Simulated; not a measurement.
# La2Ga2, PBE: a self-consistent calculation at fixed positions

Program: an electronic-structure code (development build), plane waves with its own PAW datasets. The cell is a known structure type with other elements put in, then strained and with its atoms displaced. It was generated, and needn't be a real material.

## Input

Lengths are in Å, energies in eV and positions fractional. Keys for the starting density, mixing and convergence are left out.

```yaml
crystal:
  lattice:
    - [4.309689, -0.012593, -0.0306]
    - [2.173064, -6.416659, 0.036948]
    - [0.030766, 0.036308, -4.177754]
  atoms:
    - { symbol: La, position: [0.364954, 0.318122, 0.776132] }
    - { symbol: La, position: [0.608265, 0.715559, 0.224649] }
    - { symbol: Ga, position: [0.945671, 0.900166, 0.79198] }
    - { symbol: Ga, position: [0.930443, 0.10987, 0.26498] }
kpoints:
  mp_grid: { grid: [5, 3, 4], shift: [0.0, 0.0, 0.0] }
magnetization:
  spin_polarized: false
scf:
  occupations: { method: fermi_dirac }
  lower_state_search: "off"
hamiltonian:
  pseudopotentials: { kind: paw }
  xc: pbe
basis:
  ecutwfc: 420
```

## Result

- Free energy: -20067.9058 eV per cell, -5016.9764 eV per atom (its zero depends on the PAW datasets)
- Energy extrapolated to zero smearing: -20067.8306 eV per cell
- Valence electrons: 48
- k-points at the start of the run: 31
- Spin: not polarised

Electrons near each atom are the smooth valence density's integral over a sphere (radii in Å: La 1.40, Ga 1.40). The spheres may overlap, only waves up to 11 Å⁻¹ are summed, and the values aren't ionic charges.

| Atom | Electrons |
|---|---|
| La 1 | 8.19 |
| La 2 | 8.20 |
| Ga 3 | 12.19 |
| Ga 4 | 12.11 |

Long-wave Fourier components of the smooth valence density, as its integral over the cell times exp(-iG·r), in electrons:

| h k l | d, Å | Re | Im |
|---|---|---|---|
| 0 1 0 | 6.410 | 13.5 | -0.02 |
| 0 0 1 | 4.177 | 3.78 | -0.33 |
| 1 1 0 | 4.092 | 10.9 | 6.18 |
| 1 0 0 | 4.077 | 10.7 | 7.29 |
| 0 1 -1 | 3.527 | 3.39 | 3.03 |
| 0 1 1 | 3.473 | -1.74 | 1.32 |
| 0 2 0 | 3.205 | -2.38 | 1.20 |
| 1 2 0 | 3.043 | 13.0 | 0.68 |
| 1 -1 0 | 3.025 | 19.5 | 6.97 |
| 1 0 1 | 2.946 | 6.69 | 0.88 |
| 1 1 1 | 2.935 | -16.2 | -1.43 |
| 1 1 -1 | 2.911 | 16.1 | 5.82 |
| 1 0 -1 | 2.890 | -5.33 | -0.19 |
| 0 2 -1 | 2.564 | 18.8 | 1.32 |

This state isn't known to be the ground state.
